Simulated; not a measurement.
# Tm2Pt4, r2SCAN: a self-consistent calculation at fixed positions

Program: an electronic-structure code (development build), plane waves with its own PAW datasets. The cell matches entry 2310232 of the Crystallography Open Database, at 0.972 times its volume per atom.

## Input

Lengths are in Å, energies in eV and positions fractional. Keys for the starting density, mixing and convergence are left out.

```yaml
crystal:
  lattice:
    - [0.0, 3.74180898, 3.74180898]
    - [3.74180898, 0.0, 3.74180898]
    - [3.74180898, 3.74180898, 0.0]
  atoms:
    - { symbol: Tm, position: [0.0, 0.0, 0.0], spin: 2.0 }
    - { symbol: Tm, position: [0.25, 0.25, 0.25], spin: 2.0 }
    - { symbol: Pt, position: [0.625, 0.625, 0.625] }
    - { symbol: Pt, position: [0.125, 0.625, 0.625] }
    - { symbol: Pt, position: [0.625, 0.625, 0.125] }
    - { symbol: Pt, position: [0.625, 0.125, 0.625] }
kpoints:
  mp_grid: { grid: [4, 4, 4], shift: [0.0, 0.0, 0.0] }
magnetization:
  spin_polarized: true
scf:
  occupations: { method: fermi_dirac }
hamiltonian:
  pseudopotentials: { kind: paw }
  xc: r2scan
basis:
  ecutwfc: 500
```

## Result

- Free energy: -75999.9193 eV per cell, -12666.6532 eV per atom (its zero depends on the PAW datasets)
- Energy extrapolated to zero smearing: -75999.8164 eV per cell
- Valence electrons: 118
- k-points at the start of the run: 36 (the crystal's symmetry wasn't imposed)
- Spin: collinear
- Total spin moment of the cell: about 3.2 μB

Electrons near each atom are the smooth valence density's integral over a sphere (radii in Å: Tm 1.40, Pt 1.40). The spheres may overlap, only waves up to 11 Å⁻¹ are summed, and the values aren't ionic charges. The spin moments are the program's own, from other spheres that don't overlap.

| Atom | Electrons | Spin moment, μB |
|---|---|---|
| Tm 1 | 20.91 | 1.59 |
| Tm 2 | 20.91 | 1.59 |
| Pt 3 | 17.39 | 0.01 |
| Pt 4 | 17.39 | 0.01 |
| Pt 5 | 17.39 | 0.01 |
| Pt 6 | 17.39 | 0.01 |

Long-wave Fourier components of the smooth valence density, as its integral over the cell times exp(-iG·r), in electrons:

| h k l | d, Å | Re | Im |
|---|---|---|---|
| 0 1 0 | 4.321 | -1.21 | 1.21 |
| 1 0 0 | 4.321 | -1.21 | 1.21 |
| 1 1 1 | 4.321 | -1.21 | -1.21 |
| 0 0 1 | 4.321 | -1.21 | 1.21 |
| 1 1 2 | 2.646 | 28.9 | 0.00 |
| 1 -1 0 | 2.646 | 28.9 | 0.00 |
| 0 1 -1 | 2.646 | 28.9 | 0.00 |
| 1 0 -1 | 2.646 | 28.9 | 0.00 |
| 1 2 1 | 2.646 | 28.9 | 0.00 |
| 2 1 1 | 2.646 | 28.9 | 0.00 |
| 1 2 2 | 2.256 | 23.9 | -23.9 |
| 1 -1 1 | 2.256 | 23.9 | -23.9 |
| 1 -1 -1 | 2.256 | 23.9 | 23.9 |
| 2 1 2 | 2.256 | 23.9 | -23.9 |

This state isn't known to be the ground state. An open f shell has many self-consistent states, and a run often ends in a higher one.
